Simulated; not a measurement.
# Nd2H2Br2, r2SCAN: a self-consistent calculation at fixed positions

Program: an electronic-structure code (development build), plane waves with its own PAW datasets. The cell is a known structure type with other elements put in, at an estimated volume. It was generated, and needn't be a real material.

## Input

Lengths are in Å, energies in eV and positions fractional. Keys for the starting density, mixing and convergence are left out.

```yaml
crystal:
  lattice:
    - [4.192736, 0.0, 0.0]
    - [0.0, 4.192736, 0.0]
    - [0.0, 0.0, 7.185013]
  atoms:
    - { symbol: Nd, position: [0.0, 0.5, 0.155] }
    - { symbol: Nd, position: [0.5, 0.0, 0.845] }
    - { symbol: H, position: [0.0, 0.0, 0.0] }
    - { symbol: H, position: [0.5, 0.5, 0.0] }
    - { symbol: Br, position: [0.0, 0.5, 0.68] }
    - { symbol: Br, position: [0.5, 0.0, 0.32] }
kpoints:
  mp_grid: { grid: [4, 4, 3], shift: [0.5, 0.5, 0.0] }
magnetization:
  spin_polarized: false
scf:
  occupations: { method: fermi_dirac }
  lower_state_search: "off"
hamiltonian:
  pseudopotentials: { kind: paw }
  xc: r2scan
basis:
  ecutwfc: 500
```

## Result

- Free energy: -20310.2976 eV per cell, -3385.0496 eV per atom (its zero depends on the PAW datasets)
- Energy extrapolated to zero smearing: -20309.9520 eV per cell
- Valence electrons: 44
- k-points at the start of the run: 6
- Spin: not polarised

Electrons near each atom are the smooth valence density's integral over a sphere (radii in Å: Nd 1.40, H 0.66, Br 1.40). The spheres may overlap, only waves up to 11 Å⁻¹ are summed, and the values aren't ionic charges.

| Atom | Electrons |
|---|---|
| Nd 1 | 11.56 |
| Nd 2 | 11.56 |
| H 3 | 0.69 |
| H 4 | 0.69 |
| Br 5 | 6.14 |
| Br 6 | 6.14 |

Long-wave Fourier components of the smooth valence density, as the integral over the cell of the density times exp(-iG·r), in electrons:

| h k l | d, Å | Re | Im |
|---|---|---|---|
| 0 0 1 | 7.185 | 10.4 | 0.00 |
| 0 1 1 | 3.621 | 0.00 | 6.35 |
| 0 1 -1 | 3.621 | 0.00 | -6.35 |
| 1 0 1 | 3.621 | 0.00 | -6.35 |
| 1 0 -1 | 3.621 | 0.00 | 6.35 |
| 0 0 2 | 3.592 | -8.76 | 0.00 |
| 1 1 0 | 2.965 | -17.0 | 0.00 |
| 1 -1 0 | 2.965 | -17.0 | 0.00 |
| 1 1 1 | 2.741 | -3.16 | 0.00 |
| 1 1 -1 | 2.741 | -3.16 | 0.00 |
| 1 -1 1 | 2.741 | -3.16 | 0.00 |
| 1 -1 -1 | 2.741 | -3.16 | 0.00 |
| 0 1 2 | 2.728 | 0.00 | 14.7 |
| 0 1 -2 | 2.728 | 0.00 | -14.7 |

A later search on this cell and these settings reached a state 7.3 meV per atom lower, so the state above isn't the ground state. Spin polarisation was switched off, and a magnetic state may lie much lower.
